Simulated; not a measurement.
# Eu2O2I2, LDA: a self-consistent calculation at fixed positions

Program: an electronic-structure code (development build), plane waves with its own PAW datasets. The cell is strained, with displaced atoms. It was generated, and needn't be a real material.

## Input

Lengths are in Å, energies in eV and positions fractional. Keys for the starting density, mixing and convergence are left out.

```yaml
crystal:
  lattice:
    - [3.863093, -0.02902, -0.008241]
    - [-0.02902, 3.898482, -0.007037]
    - [-0.018958, -0.016188, 8.868225]
  atoms:
    - { symbol: Eu, position: [0.991899, 0.505134, 0.105235], spin: 7, spin_axis: [1.0, 0.0, 0.0] }
    - { symbol: Eu, position: [0.495569, 0.010539, 0.881592], spin: 7, spin_axis: [-0.5, 0.86602, 0.0] }
    - { symbol: O, position: [0.970968, 0.008371, 0.989036] }
    - { symbol: O, position: [0.518104, 0.48758, 0.008475] }
    - { symbol: I, position: [0.998263, 0.464334, 0.669672] }
    - { symbol: I, position: [0.509446, 0.978694, 0.349107] }
kpoints:
  mp_grid: { grid: [5, 5, 2], shift: [0.5, 0.0, 0.5] }
magnetization:
  noncollinear: true
  spin_orbit: false
scf:
  occupations: { method: cold, width: 0.021 }
hamiltonian:
  pseudopotentials: { kind: paw }
  xc: lda
basis:
  ecutwfc: 420
```

## Result

- Free energy: -32962.1207 eV per cell, -5493.6868 eV per atom (its zero depends on the PAW datasets)
- Energy extrapolated to zero smearing: -32962.1205 eV per cell
- Valence electrons: 80
- k-points at the start of the run: 25
- Spin: spinor wavefunctions
- Total spin moment of the cell: about (4.6, 11.1, 0.0) μB

Electrons near each atom are the smooth valence density's integral over a sphere (radii in Å: Eu 1.40, O 0.95, I 1.40). The spheres may overlap, only waves up to 11 Å⁻¹ are summed, and the values aren't ionic charges. The spin moments are the program's own, under a smooth weight round each atom that overlaps its neighbours', so an atom can show some of a neighbour's spin and they needn't add up to the total.

| Atom | Electrons | Spin moment (x, y, z), μB |
|---|---|---|
| Eu 1 | 15.17 | 2.24, 5.45, 0.00 |
| Eu 2 | 15.11 | 2.26, 5.47, 0.00 |
| O 3 | 5.79 | 0.10, 0.24, 0.00 |
| O 4 | 5.80 | 0.10, 0.26, 0.00 |
| I 5 | 15.13 | -0.03, -0.06, 0.00 |
| I 6 | 15.08 | -0.04, -0.10, 0.00 |

Long-wave Fourier components of the smooth valence density, as its integral over the cell times exp(-iG·r), in electrons:

| h k l | d, Å | Re | Im |
|---|---|---|---|
| 0 0 1 | 8.868 | 18.5 | 2.07 |
| 0 0 2 | 4.434 | 3.55 | 1.86 |
| 0 1 0 | 3.898 | 0.18 | -2.16 |
| 1 0 0 | 3.863 | -0.03 | 2.63 |
| 0 1 -1 | 3.573 | -6.08 | 3.83 |
| 0 1 1 | 3.564 | 2.42 | -4.95 |
| 1 0 -1 | 3.547 | 0.69 | -4.68 |
| 1 0 1 | 3.536 | 2.63 | 7.09 |
| 0 0 3 | 2.956 | 18.6 | -4.51 |
| 0 1 -2 | 2.933 | 2.65 | -37.0 |
| 0 1 2 | 2.922 | -1.74 | 37.2 |
| 1 0 -2 | 2.919 | -0.84 | 36.3 |
| 1 0 2 | 2.906 | -0.42 | -33.8 |
| 1 -1 0 | 2.765 | -27.8 | 2.38 |

This state isn't known to be the ground state.
